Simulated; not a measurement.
# Hg2Sr2, r2SCAN +U with spin-orbit coupling: a self-consistent calculation at fixed positions

Program: an electronic-structure code (development build), plane waves with its own PAW datasets. The cell is strained, with displaced atoms. It was generated, and needn't be a real material.

## Input

Lengths are in Å, energies in eV and positions fractional. Keys for the starting density, mixing and convergence are left out.

```yaml
crystal:
  lattice:
    - [8.275173, -0.04461, -0.093019]
    - [-0.022305, 4.006613, 0.015243]
    - [-0.046509, 0.015243, 3.945812]
  atoms:
    - { symbol: Hg, position: [0.996433, 0.993956, 0.02168] }
    - { symbol: Hg, position: [0.483762, 0.990304, 0.984581] }
    - { symbol: Sr, position: [0.246499, 0.51306, 0.50252] }
    - { symbol: Sr, position: [0.752478, 0.488221, 0.509722] }
kpoints:
  mp_grid: { grid: [2, 5, 5], shift: [0.0, 0.0, 0.5] }
magnetization:
  noncollinear: true
  spin_orbit: true
scf:
  occupations: { method: fermi_dirac, width: 0.0624 }
hamiltonian:
  pseudopotentials: { kind: paw_fr }
  xc: r2scan
  hubbard:
    projectors: all-electron-ortho-atomic
    sites: [{ species: Hg, l: d, u_eff: 8.98 }]
basis:
  ecutwfc: 500
```

## Result

- Free energy: -34709.5982 eV per cell, -8677.3996 eV per atom (its zero depends on the PAW datasets)
- Energy extrapolated to zero smearing: -34709.5767 eV per cell
- Valence electrons: 60
- k-points at the start of the run: 26
- Spin: spinor wavefunctions, with every site's spin moment under 0.01 μB

Electrons near each atom are the smooth valence density's integral over a sphere (radii in Å: Hg 1.40, Sr 1.40). The spheres may overlap, only waves up to 11 Å⁻¹ are summed, and the values aren't ionic charges.

| Atom | Electrons |
|---|---|
| Hg 1 | 18.63 |
| Hg 2 | 18.62 |
| Sr 3 | 8.00 |
| Sr 4 | 7.98 |

Eigenvalues of the Hubbard occupation matrices (spin and orbital together):

- Hg 1 5d: 1.00 1.00 1.00 1.00 1.00 1.00 1.00 1.00 1.00 1.00
- Hg 2 5d: 1.00 1.00 1.00 1.00 1.00 1.00 1.00 1.00 1.00 1.00

Long-wave Fourier components of the smooth valence density, as the integral over the cell of the density times exp(-iG·r), in electrons:

| h k l | d, Å | Re | Im |
|---|---|---|---|
| 1 0 0 | 8.273 | 0.42 | -1.49 |
| 2 0 0 | 4.137 | 18.2 | 3.77 |
| 0 1 0 | 4.006 | 18.3 | 1.56 |
| 0 0 1 | 3.945 | 18.1 | -0.13 |
| 1 -1 0 | 3.621 | -1.06 | -0.81 |
| 1 0 -1 | 3.593 | -0.14 | 2.21 |
| 1 1 0 | 3.591 | 0.81 | -1.45 |
| 1 0 1 | 3.530 | -0.26 | -4.39 |
| 2 -1 0 | 2.893 | 32.8 | 1.90 |
| 2 0 -1 | 2.888 | 32.7 | 3.88 |
| 2 1 0 | 2.862 | 32.1 | 4.16 |
| 2 0 1 | 2.823 | 31.6 | 2.17 |
| 0 1 1 | 2.821 | 32.0 | 0.34 |
| 0 1 -1 | 2.800 | 31.7 | 1.90 |

This state isn't known to be the ground state.
